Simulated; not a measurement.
# Zn2Li2, HSE06: a self-consistent calculation at fixed positions

Program: an electronic-structure code (development build), plane waves with its own PAW datasets. The cell is strained, with displaced atoms. It was generated, and needn't be a real material.

## Input

Lengths are in Å, energies in eV and positions fractional. Keys for the starting density, mixing and convergence are left out.

```yaml
crystal:
  lattice:
    - [0.042659, 3.089255, 3.113632]
    - [3.162982, -0.001158, 3.157448]
    - [3.10982, 3.07991, 0.052004]
  atoms:
    - { symbol: Zn, position: [0.501401, 0.486913, 0.518366] }
    - { symbol: Zn, position: [0.732717, 0.742026, 0.78966] }
    - { symbol: Li, position: [0.015634, 0.967291, 0.021895] }
    - { symbol: Li, position: [0.243817, 0.275498, 0.240958] }
kpoints:
  mp_grid: { grid: [3, 3, 3], shift: [0, 0, 0] }
magnetization:
  spin_polarized: false
scf:
  occupations: { method: gaussian, width: 0.0121 }
hamiltonian:
  pseudopotentials: { kind: paw }
  xc: hse06
basis:
  ecutwfc: 420
```

## Result

The hybrid ran on the mesh above. Its free energy and density were then corrected to a 5×5×5 mesh, by adding the change that a PBE run showed between the two meshes.

- Free energy: -7048.0865 eV per cell, -1762.0216 eV per atom (its zero depends on the PAW datasets)
- Valence electrons: 30
- k-points at the start of the run: 14
- Spin: not polarised

Electrons near each atom are the smooth valence density's integral over a sphere (radii in Å: Zn 1.40, Li 1.40). The spheres may overlap, only waves up to 11 Å⁻¹ are summed, and the values aren't ionic charges.

| Atom | Electrons |
|---|---|
| Zn 1 | 11.22 |
| Zn 2 | 11.22 |
| Li 3 | 2.79 |
| Li 4 | 2.80 |

Long-wave Fourier components of the smooth valence density, as the integral over the cell of the density times exp(-iG·r), in electrons:

| h k l | d, Å | Re | Im |
|---|---|---|---|
| 0 1 0 | 3.620 | -8.03 | 6.90 |
| 1 1 1 | 3.619 | -7.92 | -6.86 |
| 1 0 0 | 3.554 | -8.10 | 6.99 |
| 0 0 1 | 3.539 | -4.70 | 7.64 |
| 0 1 1 | 3.114 | 0.17 | 1.76 |
| 1 1 0 | 3.108 | 0.09 | -0.30 |
| 1 0 1 | 3.085 | -0.03 | -0.49 |
| 1 2 1 | 2.235 | 17.0 | -0.08 |
| 1 -1 0 | 2.195 | 16.7 | -0.38 |
| 2 1 1 | 2.193 | 16.8 | -0.46 |
| 1 1 2 | 2.188 | 16.3 | -3.63 |
| 0 1 -1 | 2.187 | 16.2 | 3.55 |
| 1 0 -1 | 2.167 | 16.2 | 3.14 |
| 0 2 1 | 1.893 | -5.24 | -4.55 |

This state isn't known to be the ground state.
